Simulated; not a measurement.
# Au4Sr2, a composed functional: a self-consistent calculation at fixed positions

Program: an electronic-structure code (development build), plane waves with its own PAW datasets. The cell is a crystal's, with a point defect. It was generated, and needn't be a real material.

## Input

Lengths are in Å, energies in eV and positions fractional. Keys for the starting density, mixing and convergence are left out.

```yaml
crystal:
  lattice:
    - [-2.379319, 3.539777, 4.076679]
    - [4.928475, 0.050527, 0.050988]
    - [2.459829, 3.64011, -4.121978]
  atoms:
    - { symbol: Au, position: [0.817429, 0.567801, 0.688272] }
    - { symbol: Sr, position: [0.227026, 0.404948, 0.322531] }
    - { symbol: Au, position: [0.212245, 0.188171, 0.914356] }
    - { symbol: Au, position: [0.581482, 0.113937, 0.293141] }
    - { symbol: Au, position: [0.768262, 0.823595, 0.104565] }
    - { symbol: Sr, position: [0.401191, 0.853955, 0.746041] }
kpoints:
  mp_grid: { grid: [4, 4, 4], shift: [0.0, 0.5, 0.0] }
magnetization:
  spin_polarized: false
scf:
  occupations: { method: fermi_dirac, width: 0.0573 }
  lower_state_search: "off"
hamiltonian:
  pseudopotentials: { kind: paw }
  xc: { exchange: r2scan, correlation: pbe }
basis:
  ecutwfc: 500
```

## Result

- Free energy: -59757.1334 eV per cell, -9959.5222 eV per atom (its zero depends on the PAW datasets)
- Energy extrapolated to zero smearing: -59757.1239 eV per cell
- Valence electrons: 96
- k-points at the start of the run: 32
- Spin: not polarised

Electrons near each atom are the smooth valence density's integral over a sphere (radii in Å: Au 1.40, Sr 1.40). The spheres may overlap, only waves up to 11 Å⁻¹ are summed, and the values aren't ionic charges.

| Atom | Electrons |
|---|---|
| Au 1 | 17.72 |
| Sr 2 | 8.06 |
| Au 3 | 17.96 |
| Au 4 | 17.91 |
| Au 5 | 17.89 |
| Sr 6 | 8.31 |

Long-wave Fourier components of the smooth valence density, as the integral over the cell of the density times exp(-iG·r), in electrons:

| h k l | d, Å | Re | Im |
|---|---|---|---|
| 0 0 1 | 5.449 | 12.9 | -1.30 |
| 1 0 0 | 5.381 | -6.87 | 11.6 |
| 0 1 0 | 4.270 | 8.54 | -2.55 |
| 1 -1 -1 | 4.190 | 8.13 | 1.52 |
| 1 0 -1 | 4.124 | -3.64 | -17.6 |
| 0 1 1 | 4.104 | 6.11 | -15.2 |
| 1 -1 0 | 4.022 | 10.5 | -7.30 |
| 1 0 1 | 3.589 | 12.9 | 7.42 |
| 1 1 0 | 2.924 | -34.8 | 1.58 |
| 0 1 -1 | 2.915 | 16.6 | 13.2 |
| 1 -1 -2 | 2.894 | 25.0 | 11.1 |
| 2 -1 -1 | 2.845 | -20.8 | 0.50 |
| 1 1 1 | 2.764 | 20.7 | -2.63 |
| 0 1 2 | 2.760 | 29.9 | 5.99 |

This state isn't known to be the ground state.
